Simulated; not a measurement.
# CaMgC2O6, PBEsol: a self-consistent calculation at fixed positions

Program: an electronic-structure code (development build), plane waves with its own PAW datasets. The cell matches entry 9001008 of the Crystallography Open Database, at 0.972 times its volume per atom.

## Input

Lengths are in Å, energies in eV and positions fractional. Keys for the starting density, mixing and convergence are left out.

```yaml
crystal:
  lattice:
    - [4.761115, 0.0, 0.0]
    - [-2.380558, 4.123249, 0.0]
    - [-2.380558, 1.374413, 5.283195]
  atoms:
    - { symbol: Ca, position: [0.0, 0.0, 0.0] }
    - { symbol: Mg, position: [0.5, 0.5, 0.5] }
    - { symbol: C, position: [0.24293, 0.75707, 0.72879] }
    - { symbol: C, position: [0.75707, 0.24293, 0.27121] }
    - { symbol: O, position: [0.49182, 0.72058, 0.73176] }
    - { symbol: O, position: [0.27942, 0.03948, 0.73176] }
    - { symbol: O, position: [0.96052, 0.50818, 0.73176] }
    - { symbol: O, position: [0.50818, 0.27942, 0.26824] }
    - { symbol: O, position: [0.72058, 0.96052, 0.26824] }
    - { symbol: O, position: [0.03948, 0.49182, 0.26824] }
kpoints:
  mp_grid: { grid: [5, 5, 4], shift: [0.5, 0.5, 0.0] }
magnetization:
  spin_polarized: false
scf:
  occupations: { method: cold, width: 0.0237 }
  lower_state_search: "off"
hamiltonian:
  pseudopotentials: { kind: paw }
  xc: pbesol
basis:
  ecutwfc: 420
```

## Result

- Free energy: -7571.1664 eV per cell, -757.1166 eV per atom (its zero depends on the PAW datasets)
- Energy extrapolated to zero smearing: -7571.1664 eV per cell
- Valence electrons: 64
- k-points at the start of the run: 51
- Spin: not polarised

Electrons near each atom are the smooth valence density's integral over a sphere (radii in Å: Ca 1.40, Mg 1.40, C 1.06, O 0.95). The spheres may overlap, only waves up to 11 Å⁻¹ are summed, and the values aren't ionic charges.

| Atom | Electrons |
|---|---|
| Ca 1 | 8.57 |
| Mg 2 | 9.68 |
| C 3 | 6.13 |
| C 4 | 6.13 |
| O 5 | 6.01 |
| O 6 | 6.01 |
| O 7 | 6.01 |
| O 8 | 6.01 |
| O 9 | 6.01 |
| O 10 | 6.01 |

Long-wave Fourier components of the smooth valence density, as its integral over the cell times exp(-iG·r), in electrons:

| h k l | d, Å | Re | Im |
|---|---|---|---|
| 0 0 1 | 5.283 | -5.34 | 0.00 |
| 1 0 0 | 3.990 | -2.99 | 0.00 |
| 0 1 0 | 3.990 | -2.99 | 0.00 |
| 1 -1 -1 | 3.990 | -2.99 | 0.00 |
| 1 0 -1 | 3.658 | 1.87 | 0.00 |
| 0 1 1 | 3.658 | 1.87 | 0.00 |
| 1 -1 0 | 3.658 | 1.87 | 0.00 |
| 1 0 1 | 2.857 | 23.0 | 0.00 |
| 0 1 -1 | 2.857 | 23.0 | 0.00 |
| 1 -1 -2 | 2.857 | 23.0 | 0.00 |
| 0 0 2 | 2.642 | -15.7 | 0.00 |
| 0 1 2 | 2.513 | 1.96 | 0.00 |
| 1 0 -2 | 2.513 | 1.96 | 0.00 |
| 1 -1 1 | 2.513 | 1.96 | 0.00 |

This state isn't known to be the ground state.
